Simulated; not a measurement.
# Ru2O4B4Tl2, r2SCAN: a self-consistent calculation at fixed positions

Program: an electronic-structure code (development build), plane waves with its own PAW datasets. The cell is a stack of two films. It was generated, and needn't be a real material.

## Input

Lengths are in Å, energies in eV and positions fractional. Keys for the starting density, mixing and convergence are left out.

```yaml
crystal:
  lattice:
    - [3.958719, 0.053322, -0.005059]
    - [-0.042293, -3.122122, 0.079017]
    - [-0.013675, -0.269287, 11.423119]
  atoms:
    - { symbol: Ru, position: [0.328449, 0.73864, 0.187784] }
    - { symbol: Ru, position: [0.813398, 0.247863, 0.410959] }
    - { symbol: O, position: [0.618897, 0.735487, 0.327127] }
    - { symbol: O, position: [0.484329, 0.2329, 0.098876] }
    - { symbol: O, position: [0.017656, 0.729216, 0.045878] }
    - { symbol: O, position: [0.133784, 0.243723, 0.267212] }
    - { symbol: B, position: [0.057926, 0.769276, 0.514225] }
    - { symbol: B, position: [0.055264, 0.253946, 0.753302] }
    - { symbol: B, position: [0.063492, 0.250219, 0.596271] }
    - { symbol: B, position: [0.053337, 0.739366, 0.830624] }
    - { symbol: Tl, position: [0.560289, 0.783222, 0.670402] }
    - { symbol: Tl, position: [0.563309, 0.236587, 0.912022] }
kpoints:
  mp_grid: { grid: [5, 6, 2], shift: [0.5, 0.0, 0.0] }
magnetization:
  spin_polarized: false
scf:
  occupations: { method: cold, width: 0.0888 }
  lower_state_search: "off"
hamiltonian:
  pseudopotentials: { kind: paw }
  xc: r2scan
total_charge: 2
basis:
  ecutwfc: 500
```

## Result

- Free energy: -37608.9727 eV per cell, -3134.0811 eV per atom (its zero depends on the PAW datasets)
- Energy extrapolated to zero smearing: -37608.9731 eV per cell
- Valence electrons: 92
- k-points at the start of the run: 32
- Spin: not polarised

Electrons near each atom are the smooth valence density's integral over a sphere (radii in Å: Ru 1.40, O 0.95, B 1.15, Tl 1.40). The spheres may overlap, only waves up to 11 Å⁻¹ are summed, and the values aren't ionic charges.

| Atom | Electrons |
|---|---|
| Ru 1 | 15.55 |
| Ru 2 | 15.19 |
| O 3 | 5.68 |
| O 4 | 5.63 |
| O 5 | 5.37 |
| O 6 | 5.65 |
| B 7 | 2.86 |
| B 8 | 2.96 |
| B 9 | 2.94 |
| B 10 | 2.64 |
| Tl 11 | 11.33 |
| Tl 12 | 11.21 |

Long-wave Fourier components of the smooth valence density, as its integral over the cell times exp(-iG·r), in electrons:

| h k l | d, Å | Re | Im |
|---|---|---|---|
| 0 0 1 | 11.413 | 0.79 | -14.0 |
| 0 0 2 | 5.706 | -7.15 | 0.13 |
| 1 0 0 | 3.958 | -10.2 | 3.20 |
| 0 0 3 | 3.804 | 3.68 | -2.18 |
| 1 0 -1 | 3.741 | -1.17 | -9.52 |
| 1 0 1 | 3.737 | -16.2 | -15.1 |
| 1 0 -2 | 3.254 | 24.4 | 5.35 |
| 1 0 2 | 3.250 | -10.7 | 17.2 |
| 0 1 0 | 3.119 | 1.26 | -0.41 |
| 0 1 1 | 3.046 | -0.38 | 4.00 |
| 0 1 -1 | 2.972 | -1.12 | -0.21 |
| 0 0 4 | 2.853 | -10.6 | 12.5 |
| 0 1 2 | 2.795 | 19.1 | -11.8 |
| 1 0 -3 | 2.745 | -12.0 | 19.2 |

This state isn't known to be the ground state.
